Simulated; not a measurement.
# Ag2Au6Rb4, PBE: a self-consistent calculation at fixed positions

Program: an electronic-structure code (development build), plane waves with its own PAW datasets. The cell is a known structure type with other elements put in, at an estimated volume. It was generated, and needn't be a real material.

## Input

Lengths are in Å, energies in eV and positions fractional. Keys for the starting density, mixing and convergence are left out.

```yaml
crystal:
  lattice:
    - [5.607936, 0.0, 0.0]
    - [0.0, 6.67986, 0.0]
    - [0.0, 0.0, 8.961936]
  atoms:
    - { symbol: Ag, position: [0.25, 0.5, 0.57444] }
    - { symbol: Ag, position: [0.75, 0.5, 0.42556] }
    - { symbol: Au, position: [0.25, 0.20949, 0.78478] }
    - { symbol: Au, position: [0.25, 0.79051, 0.78478] }
    - { symbol: Au, position: [0.75, 0.79051, 0.21522] }
    - { symbol: Au, position: [0.75, 0.20949, 0.21522] }
    - { symbol: Au, position: [0.0, 0.0, 0.0] }
    - { symbol: Au, position: [0.5, 0.0, 0.0] }
    - { symbol: Rb, position: [0.25, 0.0, 0.3741] }
    - { symbol: Rb, position: [0.75, 0.0, 0.6259] }
    - { symbol: Rb, position: [0.25, 0.5, 0.1328] }
    - { symbol: Rb, position: [0.75, 0.5, 0.8672] }
kpoints:
  mp_grid: { grid: [3, 3, 2], shift: [0.0, 0.5, 0.5] }
magnetization:
  spin_polarized: false
scf:
  occupations: { method: fermi_dirac }
  lower_state_search: "off"
hamiltonian:
  pseudopotentials: { kind: paw }
  xc: pbe
basis:
  ecutwfc: 420
```

## Result

- Free energy: -107148.2847 eV per cell, -8929.0237 eV per atom (its zero depends on the PAW datasets)
- Energy extrapolated to zero smearing: -107148.2257 eV per cell
- Valence electrons: 188
- k-points at the start of the run: 4
- Spin: not polarised

Electrons near each atom are the smooth valence density's integral over a sphere (radii in Å: Ag 1.40, Au 1.40, Rb 1.40). The spheres may overlap, only waves up to 11 Å⁻¹ are summed, and the values aren't ionic charges.

| Atom | Electrons |
|---|---|
| Ag 1 | 17.98 |
| Ag 2 | 17.98 |
| Au 3 | 17.85 |
| Au 4 | 17.85 |
| Au 5 | 17.85 |
| Au 6 | 17.85 |
| Au 7 | 17.87 |
| Au 8 | 17.87 |
| Rb 9 | 7.47 |
| Rb 10 | 7.47 |
| Rb 11 | 7.47 |
| Rb 12 | 7.47 |

Long-wave Fourier components of the smooth valence density, as its integral over the cell times exp(-iG·r), in electrons:

| h k l | d, Å | Re | Im |
|---|---|---|---|
| 0 0 1 | 8.962 | 18.7 | 0.00 |
| 0 1 0 | 6.680 | 16.7 | 0.00 |
| 0 1 1 | 5.356 | 47.0 | 0.00 |
| 0 1 -1 | 5.356 | 47.0 | 0.00 |
| 1 0 1 | 4.754 | 57.0 | 0.00 |
| 1 0 -1 | 4.754 | -57.0 | 0.00 |
| 0 0 2 | 4.481 | -7.57 | 0.00 |
| 1 1 1 | 3.873 | 0.81 | 0.00 |
| 1 1 -1 | 3.873 | -0.81 | 0.00 |
| 1 -1 1 | 3.873 | 0.81 | 0.00 |
| 1 -1 -1 | 3.873 | -0.81 | 0.00 |
| 0 1 2 | 3.721 | -1.25 | 0.00 |
| 0 1 -2 | 3.721 | -1.25 | 0.00 |
| 1 0 2 | 3.501 | -0.23 | 0.00 |

This state isn't known to be the ground state.
